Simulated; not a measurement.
# Cs4P6, PBEsol: a self-consistent calculation at fixed positions

Program: an electronic-structure code (development build), plane waves with its own PAW datasets. The cell is strained, with displaced atoms. It was generated, and needn't be a real material.

## Input

Lengths are in Å, energies in eV and positions fractional. Keys for the starting density, mixing and convergence are left out.

```yaml
crystal:
  lattice:
    - [-4.777769, 0.097184, 4.602568]
    - [4.983191, 0.12769, 4.819612]
    - [0.125652, 7.70039, 4.889776]
  atoms:
    - { symbol: Cs, position: [0.7598, 0.270905, 0.485663] }
    - { symbol: Cs, position: [0.242503, 0.746623, 0.508717] }
    - { symbol: P, position: [0.112272, 0.111187, 0.154266] }
    - { symbol: P, position: [0.271879, 0.253958, 0.850182] }
    - { symbol: P, position: [0.870102, 0.894733, 0.846716] }
    - { symbol: P, position: [0.766054, 0.72027, 0.131047] }
    - { symbol: P, position: [0.872133, 0.841069, 0.278943] }
    - { symbol: P, position: [0.118696, 0.142862, 0.716506] }
    - { symbol: Cs, position: [0.741083, 0.303775, 0.991697] }
    - { symbol: Cs, position: [0.297461, 0.689809, 0.016829] }
kpoints:
  mp_grid: { grid: [3, 3, 3], shift: [0.0, 0.0, 0.0] }
magnetization:
  spin_polarized: false
scf:
  occupations: { method: fermi_dirac }
  lower_state_search: "off"
hamiltonian:
  pseudopotentials: { kind: paw }
  xc: pbesol
basis:
  ecutwfc: 420
```

## Result

- Free energy: -26787.4147 eV per cell, -2678.7415 eV per atom (its zero depends on the PAW datasets)
- Energy extrapolated to zero smearing: -26787.4063 eV per cell
- Valence electrons: 66
- k-points at the start of the run: 14
- Spin: not polarised

Electrons near each atom are the smooth valence density's integral over a sphere (radii in Å: Cs 1.40, P 1.39). The spheres may overlap, only waves up to 11 Å⁻¹ are summed, and the values aren't ionic charges.

| Atom | Electrons |
|---|---|
| Cs 1 | 6.69 |
| Cs 2 | 6.68 |
| P 3 | 4.74 |
| P 4 | 4.55 |
| P 5 | 4.94 |
| P 6 | 4.70 |
| P 7 | 4.88 |
| P 8 | 4.94 |
| Cs 9 | 6.71 |
| Cs 10 | 6.70 |

Long-wave Fourier components of the smooth valence density, as its integral over the cell times exp(-iG·r), in electrons:

| h k l | d, Å | Re | Im |
|---|---|---|---|
| 0 0 1 | 7.582 | 8.82 | -0.38 |
| 0 1 1 | 6.391 | 6.93 | 1.18 |
| 0 1 0 | 6.210 | 4.32 | -0.01 |
| 1 0 1 | 6.141 | 6.09 | 0.24 |
| 1 0 0 | 6.007 | 9.60 | 0.77 |
| 1 -1 0 | 4.877 | -0.76 | -0.17 |
| 1 1 1 | 4.704 | -3.55 | -0.55 |
| 0 1 2 | 4.158 | -5.79 | 0.97 |
| 1 -1 -1 | 4.110 | 8.35 | 0.53 |
| 1 -1 1 | 4.093 | 5.63 | 1.70 |
| 1 1 2 | 4.084 | 12.1 | -2.06 |
| 1 0 2 | 4.079 | -9.00 | -0.07 |
| 0 1 -1 | 4.011 | -7.22 | -0.69 |
| 1 0 -1 | 3.962 | -5.70 | 1.18 |

This state isn't known to be the ground state.
